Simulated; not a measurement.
# Hg4Cu2Hf2, a composed functional: a self-consistent calculation at fixed positions

Program: an electronic-structure code (development build), plane waves with its own PAW datasets. The cell is disordered. It was generated, and needn't be a real material.

## Input

Lengths are in Å, energies in eV and positions fractional. Keys for the starting density, mixing and convergence are left out.

```yaml
crystal:
  lattice:
    - [5.19894, 0.671935, 0.722721]
    - [0.029836, 6.986782, 0.604762]
    - [-0.671566, -0.403932, 5.150342]
  atoms:
    - { symbol: Hg, position: [0.495973, 0.278713, 0.801168] }
    - { symbol: Hg, position: [0.920951, 0.411712, 0.980456] }
    - { symbol: Hg, position: [0.201331, 0.069484, 0.079515] }
    - { symbol: Hg, position: [0.673098, 0.593525, 0.58397] }
    - { symbol: Cu, position: [0.592133, 0.26446, 0.303413] }
    - { symbol: Cu, position: [0.089802, 0.32702, 0.473697] }
    - { symbol: Hf, position: [0.914869, 0.951812, 0.613883] }
    - { symbol: Hf, position: [0.275403, 0.656154, 0.189241] }
kpoints:
  mp_grid: { grid: [4, 3, 4], shift: [0.0, 0.5, 0.5] }
magnetization:
  spin_polarized: false
scf:
  occupations: { method: fermi_dirac }
  lower_state_search: "off"
hamiltonian:
  pseudopotentials: { kind: paw }
  xc: { exchange: { b88: 0.38, rpbe: 0.62 }, correlation: pbe }
basis:
  ecutwfc: 420
```

## Result

- Free energy: -100097.6634 eV per cell, -12512.2079 eV per atom (its zero depends on the PAW datasets)
- Energy extrapolated to zero smearing: -100097.5600 eV per cell
- Valence electrons: 170
- k-points at the start of the run: 24
- Spin: not polarised

Electrons near each atom are the smooth valence density's integral over a sphere (radii in Å: Hg 1.40, Cu 1.40, Hf 1.40). The spheres may overlap, only waves up to 11 Å⁻¹ are summed, and the values aren't ionic charges.

| Atom | Electrons |
|---|---|
| Hg 1 | 18.78 |
| Hg 2 | 18.77 |
| Hg 3 | 18.70 |
| Hg 4 | 18.71 |
| Cu 5 | 18.42 |
| Cu 6 | 18.40 |
| Hf 7 | 23.59 |
| Hf 8 | 23.65 |

Long-wave Fourier components of the smooth valence density, as its integral over the cell times exp(-iG·r), in electrons:

| h k l | d, Å | Re | Im |
|---|---|---|---|
| 0 1 0 | 6.941 | -17.8 | -32.0 |
| 1 0 0 | 5.238 | 10.9 | -3.98 |
| 0 0 1 | 5.210 | -8.92 | -6.71 |
| 1 1 0 | 4.501 | 20.0 | -0.56 |
| 0 1 1 | 4.182 | 0.51 | 4.01 |
| 0 1 -1 | 4.151 | -3.48 | -13.3 |
| 1 -1 0 | 3.921 | 9.85 | -12.0 |
| 1 0 -1 | 3.698 | 26.2 | -32.0 |
| 1 0 1 | 3.689 | -35.8 | -19.1 |
| 0 2 0 | 3.471 | -8.19 | 2.67 |
| 1 1 1 | 3.410 | -2.39 | -24.7 |
| 1 1 -1 | 3.401 | 3.18 | 1.44 |
| 1 -1 -1 | 3.142 | -39.9 | -47.3 |
| 1 -1 1 | 3.123 | -21.8 | 16.9 |

This state isn't known to be the ground state.
